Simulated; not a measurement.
# MnO3Ba, PBE +U: a self-consistent calculation at fixed positions

Program: an electronic-structure code (development build), plane waves with its own PAW datasets. The cell is a known structure type with other elements put in, at an estimated volume. It was generated, and needn't be a real material.

## Input

Lengths are in Å, energies in eV and positions fractional. Keys for the starting density, mixing and convergence are left out.

```yaml
crystal:
  lattice:
    - [3.83410128, 0.0, 0.0]
    - [0.0, 3.83410128, 0.0]
    - [0.0, 0.0, 3.83410128]
  atoms:
    - { symbol: Mn, position: [0.0, 0.0, 0.0], spin: 4.5 }
    - { symbol: O, position: [0.5, 0.0, 0.0] }
    - { symbol: O, position: [0.0, 0.5, 0.0] }
    - { symbol: O, position: [0.0, 0.0, 0.5] }
    - { symbol: Ba, position: [0.5, 0.5, 0.5] }
kpoints:
  mp_grid: { grid: [5, 5, 5], shift: [0.5, 0.5, 0.5] }
magnetization:
  spin_polarized: true
scf:
  occupations: { method: fermi_dirac, width: 0.0881 }
hamiltonian:
  pseudopotentials: { kind: paw }
  xc: pbe
  hubbard:
    sites: [{ species: Mn, l: d, u_eff: 4.22 }]
    projectors: all-electron-ortho-atomic
basis:
  ecutwfc: 420
```

## Result

- Free energy: -11550.8602 eV per cell, -2310.1720 eV per atom (its zero depends on the PAW datasets)
- Energy extrapolated to zero smearing: -11550.8464 eV per cell
- Valence electrons: 43
- k-points at the start of the run: 10
- Spin: collinear
- Total spin moment of the cell: about 3.0 μB

Electrons near each atom are the smooth valence density's integral over a sphere (radii in Å: Mn 1.40, O 0.95, Ba 1.40). The spheres may overlap, only waves up to 11 Å⁻¹ are summed, and the values aren't ionic charges. The spin moments are the program's own, from other spheres that don't overlap.

| Atom | Electrons | Spin moment, μB |
|---|---|---|
| Mn 1 | 15.60 | 2.83 |
| O 2 | 5.73 | -0.08 |
| O 3 | 5.73 | -0.08 |
| O 4 | 5.73 | -0.08 |
| Ba 5 | 7.54 | 0.01 |

Eigenvalues of the Hubbard occupation matrices (spin up; spin down):

- Mn 1 3d: 0.57 0.57 0.99 0.99 0.99; 0.13 0.13 0.13 0.27 0.27

Long-wave Fourier components of the smooth valence density, as the integral over the cell of the density times exp(-iG·r), in electrons:

| h k l | d, Å | Re | Im |
|---|---|---|---|
| 0 0 1 | 3.834 | 11.5 | 0.00 |
| 0 1 0 | 3.834 | 11.5 | 0.00 |
| 1 0 0 | 3.834 | 11.5 | 0.00 |
| 0 1 1 | 2.711 | 8.12 | 0.00 |
| 0 1 -1 | 2.711 | 8.12 | 0.00 |
| 1 0 1 | 2.711 | 8.12 | 0.00 |
| 1 0 -1 | 2.711 | 8.12 | 0.00 |
| 1 1 0 | 2.711 | 8.12 | 0.00 |
| 1 -1 0 | 2.711 | 8.12 | 0.00 |
| 1 1 1 | 2.214 | -3.71 | 0.00 |
| 1 1 -1 | 2.214 | -3.71 | 0.00 |
| 1 -1 1 | 2.214 | -3.71 | 0.00 |
| 1 -1 -1 | 2.214 | -3.71 | 0.00 |
| 0 0 2 | 1.917 | 16.4 | 0.00 |

This state isn't known to be the ground state.
